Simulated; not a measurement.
# Pd4Ge4Er4, a composed functional: a self-consistent calculation at fixed positions

Program: an electronic-structure code (development build), plane waves with its own PAW datasets. The cell is a known structure type with other elements put in, then strained and with its atoms displaced. It was generated, and needn't be a real material.

## Input

Lengths are in Å, energies in eV and positions fractional. Keys for the starting density, mixing and convergence are left out.

```yaml
crystal:
  lattice:
    - [6.952503, 0.0087, 0.03008]
    - [0.005393, 4.36203, 0.00687]
    - [0.03198, 0.011783, 7.340567]
  atoms:
    - { symbol: Pd, position: [0.190429, 0.273968, 0.572244] }
    - { symbol: Pd, position: [0.311804, 0.782626, 0.061447] }
    - { symbol: Pd, position: [0.66627, 0.221817, 0.951875] }
    - { symbol: Pd, position: [0.831177, 0.794892, 0.425044] }
    - { symbol: Ge, position: [0.786263, 0.277153, 0.573336] }
    - { symbol: Ge, position: [0.715405, 0.775304, 0.10734] }
    - { symbol: Ge, position: [0.300315, 0.229092, 0.863881] }
    - { symbol: Ge, position: [0.206499, 0.724361, 0.387725] }
    - { symbol: Er, position: [0.467612, 0.29286, 0.310892] }
    - { symbol: Er, position: [0.00902, 0.744374, 0.800359] }
    - { symbol: Er, position: [0.984598, 0.243665, 0.214116] }
    - { symbol: Er, position: [0.498106, 0.745902, 0.67962] }
kpoints:
  mp_grid: { grid: [3, 4, 3], shift: [0.0, 0.0, 0.5] }
magnetization:
  spin_polarized: false
scf:
  occupations: { method: fermi_dirac }
  lower_state_search: "off"
hamiltonian:
  pseudopotentials: { kind: paw }
  xc: { exchange: b88, correlation: pbe }
basis:
  ecutwfc: 420
```

## Result

- Free energy: -93665.1924 eV per cell, -7805.4327 eV per atom (its zero depends on the PAW datasets)
- Energy extrapolated to zero smearing: -93664.1033 eV per cell
- Valence electrons: 216
- k-points at the start of the run: 19
- Spin: not polarised

Electrons near each atom are the smooth valence density's integral over a sphere (radii in Å: Pd 1.40, Ge 1.40, Er 1.40). The spheres may overlap, only waves up to 11 Å⁻¹ are summed, and the values aren't ionic charges.

| Atom | Electrons |
|---|---|
| Pd 1 | 17.64 |
| Pd 2 | 17.43 |
| Pd 3 | 17.46 |
| Pd 4 | 17.65 |
| Ge 5 | 13.18 |
| Ge 6 | 13.26 |
| Ge 7 | 13.35 |
| Ge 8 | 13.34 |
| Er 9 | 20.18 |
| Er 10 | 20.08 |
| Er 11 | 20.14 |
| Er 12 | 20.09 |

Long-wave Fourier components of the smooth valence density, as its integral over the cell times exp(-iG·r), in electrons:

| h k l | d, Å | Re | Im |
|---|---|---|---|
| 0 0 1 | 7.340 | -6.73 | -3.51 |
| 1 0 0 | 6.952 | -0.57 | -4.97 |
| 1 0 1 | 5.070 | -3.45 | -1.50 |
| 1 0 -1 | 5.026 | -14.9 | 5.45 |
| 0 1 0 | 4.362 | 1.84 | 0.10 |
| 0 1 1 | 3.755 | -3.77 | 2.95 |
| 0 1 -1 | 3.745 | 24.5 | 3.19 |
| 1 1 0 | 3.699 | 1.60 | 9.64 |
| 1 -1 0 | 3.691 | 2.35 | 2.11 |
| 0 0 2 | 3.670 | -4.30 | 1.99 |
| 2 0 0 | 3.476 | -6.55 | 8.97 |
| 1 1 1 | 3.313 | 9.17 | -8.60 |
| 1 -1 1 | 3.300 | -10.6 | -10.9 |
| 1 -1 -1 | 3.295 | -22.0 | -4.13 |

This state isn't known to be the ground state.
